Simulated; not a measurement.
# B4In2, PBE: a self-consistent calculation at fixed positions

Program: an electronic-structure code (development build), plane waves with its own PAW datasets. The cell is a known structure type with other elements put in, then strained and with its atoms displaced. It was generated, and needn't be a real material.

## Input

Lengths are in Å, energies in eV and positions fractional. Keys for the starting density, mixing and convergence are left out.

```yaml
crystal:
  lattice:
    - [0.001804, 3.30162, 3.318239]
    - [3.2698, 0.043054, 3.276989]
    - [3.292877, 3.283446, 0.019978]
  atoms:
    - { symbol: B, position: [0.652722, 0.674639, 0.635377] }
    - { symbol: B, position: [0.165377, 0.510426, 0.687698] }
    - { symbol: B, position: [0.672264, 0.628103, 0.121788] }
    - { symbol: B, position: [0.647265, 0.064882, 0.64634] }
    - { symbol: In, position: [0.941646, 0.024556, 0.972433] }
    - { symbol: In, position: [0.318615, 0.220399, 0.218751] }
kpoints:
  mp_grid: { grid: [5, 5, 5], shift: [0.0, 0.0, 0.0] }
magnetization:
  spin_polarized: false
scf:
  occupations: { method: fermi_dirac }
  lower_state_search: "off"
hamiltonian:
  pseudopotentials: { kind: paw }
  xc: pbe
basis:
  ecutwfc: 420
```

## Result

- Free energy: -11808.0732 eV per cell, -1968.0122 eV per atom (its zero depends on the PAW datasets)
- Energy extrapolated to zero smearing: -11808.0189 eV per cell
- Valence electrons: 38
- k-points at the start of the run: 63
- Spin: not polarised

Electrons near each atom are the smooth valence density's integral over a sphere (radii in Å: B 1.15, In 1.40). The spheres may overlap, only waves up to 11 Å⁻¹ are summed, and the values aren't ionic charges.

| Atom | Electrons |
|---|---|
| B 1 | 2.65 |
| B 2 | 2.52 |
| B 3 | 2.53 |
| B 4 | 2.71 |
| In 5 | 11.86 |
| In 6 | 11.77 |

Long-wave Fourier components of the smooth valence density, as its integral over the cell times exp(-iG·r), in electrons:

| h k l | d, Å | Re | Im |
|---|---|---|---|
| 1 1 1 | 3.812 | 6.62 | 9.18 |
| 1 0 0 | 3.809 | 2.54 | -1.94 |
| 0 0 1 | 3.781 | 8.87 | -4.00 |
| 0 1 0 | 3.746 | 8.27 | -7.86 |
| 1 1 0 | 3.287 | -2.21 | 3.76 |
| 0 1 1 | 3.280 | 0.16 | -2.74 |
| 1 0 1 | 3.271 | -0.36 | 5.72 |
| 2 1 1 | 2.341 | 9.44 | 1.53 |
| 1 0 -1 | 2.330 | 10.4 | -2.23 |
| 1 1 2 | 2.325 | 10.7 | 4.35 |
| 1 2 1 | 2.314 | 11.4 | 2.62 |
| 1 -1 0 | 2.307 | 9.99 | 0.49 |
| 0 1 -1 | 2.297 | 10.7 | -1.81 |
| 2 1 0 | 1.993 | 7.70 | 6.34 |

This state isn't known to be the ground state.
